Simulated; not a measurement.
# Tb3NdCd2, r2SCAN: a self-consistent calculation at fixed positions

Program: an electronic-structure code (development build), plane waves with its own PAW datasets. The cell is a known structure type with other elements put in, at an estimated volume. It was generated, and needn't be a real material.

## Input

Lengths are in Å, energies in eV and positions fractional. Keys for the starting density, mixing and convergence are left out.

```yaml
crystal:
  lattice:
    - [2.52278709, 4.36959288, 0.0]
    - [-2.52278709, 4.36959288, 0.0]
    - [0.0, 0.0, 8.03679429]
  atoms:
    - { symbol: Tb, position: [0.3333, 0.3334, 0.641] }
    - { symbol: Tb, position: [0.6667, 0.6666, 0.359] }
    - { symbol: Tb, position: [0.0, 0.0, 0.5] }
    - { symbol: Nd, position: [0.0, 0.0, 0.0] }
    - { symbol: Cd, position: [0.3333, 0.3334, 0.25062] }
    - { symbol: Cd, position: [0.6667, 0.6666, 0.74938] }
kpoints:
  mp_grid: { grid: [4, 4, 3], shift: [0.0, 0.0, 0.5] }
magnetization:
  spin_polarized: false
scf:
  occupations: { method: fermi_dirac }
  lower_state_search: standard
hamiltonian:
  pseudopotentials: { kind: paw }
  xc: r2scan
basis:
  ecutwfc: 500
```

## Result

- Free energy: -53732.6657 eV per cell, -8955.4443 eV per atom (its zero depends on the PAW datasets)
- Energy extrapolated to zero smearing: -53732.2498 eV per cell
- Valence electrons: 111
- k-points at the start of the run: 26 (the crystal's symmetry wasn't imposed)
- Spin: not polarised

Electrons near each atom are the smooth valence density's integral over a sphere (radii in Å: Tb 1.40, Nd 1.40, Cd 1.40). The spheres may overlap, only waves up to 11 Å⁻¹ are summed, and the values aren't ionic charges.

| Atom | Electrons |
|---|---|
| Tb 1 | 16.93 |
| Tb 2 | 16.93 |
| Tb 3 | 16.98 |
| Nd 4 | 11.37 |
| Cd 5 | 18.90 |
| Cd 6 | 18.90 |

Long-wave Fourier components of the smooth valence density, as its integral over the cell times exp(-iG·r), in electrons:

| h k l | d, Å | Re | Im |
|---|---|---|---|
| 0 0 1 | 8.037 | -27.4 | 0.00 |
| 0 1 0 | 4.370 | -7.05 | 0.00 |
| 1 0 0 | 4.370 | -7.02 | 0.00 |
| 1 1 0 | 4.370 | -7.02 | 0.00 |
| 0 0 2 | 4.018 | -14.6 | 0.00 |
| 0 1 1 | 3.839 | -5.24 | 0.00 |
| 0 1 -1 | 3.839 | 12.2 | 0.00 |
| 1 0 1 | 3.839 | -5.25 | 0.00 |
| 1 0 -1 | 3.839 | 12.2 | 0.00 |
| 1 1 1 | 3.839 | 12.2 | 0.00 |
| 1 1 -1 | 3.839 | -5.25 | 0.00 |
| 0 1 2 | 2.958 | 14.1 | 0.00 |
| 0 1 -2 | 2.958 | 52.6 | 0.00 |
| 1 0 2 | 2.958 | 14.0 | 0.00 |

This state isn't known to be the ground state.
